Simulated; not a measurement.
# Ni2MnSn, PBE: a self-consistent calculation at fixed positions

Program: an electronic-structure code (development build), plane waves with its own PAW datasets. The cell is a known structure type with other elements put in, then strained and with its atoms displaced. It was generated, and needn't be a real material.

## Input

Lengths are in Å, energies in eV and positions fractional. Keys for the starting density, mixing and convergence are left out.

```yaml
crystal:
  lattice:
    - [-0.009399, 3.092581, 3.098986]
    - [3.086269, -0.030175, 3.119762]
    - [3.047628, 3.074715, 0.008466]
  atoms:
    - { symbol: Ni, position: [0.229788, 0.257899, 0.23928] }
    - { symbol: Ni, position: [0.783058, 0.786489, 0.71137] }
    - { symbol: Mn, position: [0.938419, 0.99269, 0.035084] }
    - { symbol: Sn, position: [0.516456, 0.487185, 0.527917] }
kpoints:
  mp_grid: { grid: [5, 5, 5], shift: [0.0, 0.0, 0.0] }
magnetization:
  spin_polarized: false
scf:
  occupations: { method: fermi_dirac }
  lower_state_search: "off"
hamiltonian:
  pseudopotentials: { kind: paw }
  xc: pbe
basis:
  ecutwfc: 420
```

## Result

- Free energy: -21601.3390 eV per cell, -5400.3348 eV per atom (its zero depends on the PAW datasets)
- Energy extrapolated to zero smearing: -21601.1871 eV per cell
- Valence electrons: 65
- k-points at the start of the run: 63
- Spin: not polarised

Electrons near each atom are the smooth valence density's integral over a sphere (radii in Å: Ni 1.38, Mn 1.40, Sn 1.40). The spheres may overlap, only waves up to 11 Å⁻¹ are summed, and the values aren't ionic charges.

| Atom | Electrons |
|---|---|
| Ni 1 | 17.68 |
| Ni 2 | 17.71 |
| Mn 3 | 14.40 |
| Sn 4 | 12.43 |

Long-wave Fourier components of the smooth valence density, as its integral over the cell times exp(-iG·r), in electrons:

| h k l | d, Å | Re | Im |
|---|---|---|---|
| 0 1 0 | 3.605 | 4.76 | -0.60 |
| 1 0 0 | 3.572 | 6.22 | 5.10 |
| 1 1 1 | 3.558 | -2.90 | 4.39 |
| 0 0 1 | 3.545 | -0.54 | -1.29 |
| 1 1 0 | 3.105 | -8.36 | 9.14 |
| 1 0 1 | 3.098 | -8.91 | -3.72 |
| 0 1 1 | 3.071 | -8.91 | -3.08 |
| 1 -1 0 | 2.198 | 35.8 | 3.90 |
| 0 1 -1 | 2.197 | 34.8 | -2.82 |
| 1 2 1 | 2.194 | 35.2 | -2.16 |
| 2 1 1 | 2.189 | 33.4 | 1.49 |
| 1 0 -1 | 2.173 | 33.6 | 0.82 |
| 1 1 2 | 2.164 | 35.4 | 0.73 |
| 1 2 0 | 1.880 | -5.01 | 5.12 |

This state isn't known to be the ground state.
